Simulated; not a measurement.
# In2Co3Cl2, PBE: a self-consistent calculation at fixed positions

Program: an electronic-structure code (development build), plane waves with its own PAW datasets. The cell is a known structure type with other elements put in, then strained and with its atoms displaced. It was generated, and needn't be a real material.

## Input

Lengths are in Å, energies in eV and positions fractional. Keys for the starting density, mixing and convergence are left out.

```yaml
crystal:
  lattice:
    - [0.047008, -3.094189, 4.587661]
    - [2.652055, -1.695012, -4.594966]
    - [2.983543, 1.625299, 4.605607]
  atoms:
    - { symbol: In, position: [0.993051, 0.982221, 0.943918] }
    - { symbol: Co, position: [0.926034, 0.437474, 0.516979] }
    - { symbol: Co, position: [0.511881, 0.033223, 0.488537] }
    - { symbol: Co, position: [0.997095, 0.986119, 0.513364] }
    - { symbol: Cl, position: [0.749402, 0.27618, 0.814037] }
    - { symbol: Cl, position: [0.312271, 0.714959, 0.13925] }
    - { symbol: In, position: [0.474612, 0.53326, 0.523941] }
kpoints:
  mp_grid: { grid: [4, 4, 4], shift: [0.5, 0.0, 0.5] }
magnetization:
  spin_polarized: false
scf:
  occupations: { method: fermi_dirac }
  lower_state_search: "off"
hamiltonian:
  pseudopotentials: { kind: paw }
  xc: pbe
basis:
  ecutwfc: 420
```

## Result

- Free energy: -28731.9167 eV per cell, -4104.5595 eV per atom (its zero depends on the PAW datasets)
- Energy extrapolated to zero smearing: -28731.7589 eV per cell
- Valence electrons: 91
- k-points at the start of the run: 32
- Spin: not polarised

Electrons near each atom are the smooth valence density's integral over a sphere (radii in Å: In 1.40, Co 1.39, Cl 1.28). The spheres may overlap, only waves up to 11 Å⁻¹ are summed, and the values aren't ionic charges.

| Atom | Electrons |
|---|---|
| In 1 | 11.47 |
| Co 2 | 17.22 |
| Co 3 | 16.83 |
| Co 4 | 16.87 |
| Cl 5 | 6.73 |
| Cl 6 | 6.29 |
| In 7 | 11.44 |

Long-wave Fourier components of the smooth valence density, as its integral over the cell times exp(-iG·r), in electrons:

| h k l | d, Å | Re | Im |
|---|---|---|---|
| 0 0 1 | 4.645 | -39.6 | 7.53 |
| 1 -1 1 | 4.596 | 12.9 | 5.58 |
| 0 1 0 | 4.530 | 13.7 | -4.31 |
| 1 0 0 | 4.468 | 11.3 | 7.21 |
| 1 0 1 | 3.979 | -4.12 | -0.03 |
| 0 1 -1 | 3.950 | -5.50 | 6.63 |
| 1 -1 0 | 3.915 | -4.46 | 0.65 |
| 1 -1 2 | 2.861 | 5.71 | 0.65 |
| 0 1 1 | 2.817 | 4.92 | 6.61 |
| 1 -2 1 | 2.784 | 7.65 | 16.3 |
| 1 0 -1 | 2.777 | 7.30 | -11.2 |
| 2 -1 1 | 2.765 | 5.94 | 8.26 |
| 1 1 0 | 2.748 | 12.2 | -4.78 |
| 1 0 2 | 2.433 | 5.11 | 4.83 |

This state isn't known to be the ground state.
